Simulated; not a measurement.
# Hg2Sn2La2, r2SCAN0: a self-consistent calculation at fixed positions

Program: an electronic-structure code (development build), plane waves with its own PAW datasets. The cell is a known structure type with other elements put in, then strained and with its atoms displaced. It was generated, and needn't be a real material.

## Input

Lengths are in Å, energies in eV and positions fractional. Keys for the starting density, mixing and convergence are left out.

```yaml
crystal:
  lattice:
    - [-2.349114, 3.6923, 4.00032]
    - [4.701434, -0.018891, 0.019106]
    - [2.319332, 3.748598, -4.068975]
  atoms:
    - { symbol: Hg, position: [0.8841, 0.658227, 0.53198] }
    - { symbol: Hg, position: [0.473172, 0.694123, 0.116742] }
    - { symbol: Sn, position: [0.321051, 0.013652, 0.299039] }
    - { symbol: Sn, position: [0.713038, 0.017462, 0.678836] }
    - { symbol: La, position: [0.304003, 0.306452, 0.695812] }
    - { symbol: La, position: [0.886341, 0.375892, 0.11362] }
kpoints:
  mp_grid: { grid: [2, 3, 2], shift: [0, 0, 0] }
magnetization:
  spin_polarized: false
scf:
  occupations: { method: methfessel_paxton, width: 0.0885 }
hamiltonian:
  pseudopotentials: { kind: paw }
  xc: r2scan0
basis:
  ecutwfc: 500
```

## Result

The hybrid ran on the mesh above. Its free energy and density were then corrected to a 4×5×3 mesh, by adding the change that an r2SCAN run showed between the two meshes.

- Free energy: -52259.2130 eV per cell, -8709.8688 eV per atom (its zero depends on the PAW datasets)
- Valence electrons: 90
- k-points at the start of the run: 8
- Spin: not polarised

Electrons near each atom are the smooth valence density's integral over a sphere (radii in Å: Hg 1.40, Sn 1.40, La 1.40). The spheres may overlap, only waves up to 11 Å⁻¹ are summed, and the values aren't ionic charges.

| Atom | Electrons |
|---|---|
| Hg 1 | 18.90 |
| Hg 2 | 18.88 |
| Sn 3 | 12.51 |
| Sn 4 | 12.53 |
| La 5 | 8.26 |
| La 6 | 8.23 |

Long-wave Fourier components of the smooth valence density, as its integral over the cell times exp(-iG·r), in electrons:

| h k l | d, Å | Re | Im |
|---|---|---|---|
| 0 0 1 | 5.526 | -9.29 | -6.44 |
| 1 0 0 | 5.426 | -8.41 | 7.12 |
| 0 1 0 | 4.079 | 0.29 | 15.3 |
| 1 -1 -1 | 4.050 | 0.30 | 16.4 |
| 1 0 -1 | 4.044 | -2.46 | -18.0 |
| 1 -1 0 | 3.989 | -1.77 | 0.48 |
| 0 1 1 | 3.960 | 4.11 | -0.29 |
| 1 0 1 | 3.720 | -28.5 | 1.04 |
| 0 1 -1 | 2.864 | -11.1 | -3.24 |
| 1 -1 -2 | 2.834 | -14.7 | -7.14 |
| 1 1 0 | 2.825 | -13.4 | -7.46 |
| 2 -1 -1 | 2.816 | -10.7 | -3.74 |
| 1 -1 1 | 2.771 | -5.02 | 23.5 |
| 0 0 2 | 2.763 | -1.14 | -23.1 |

This state isn't known to be the ground state.
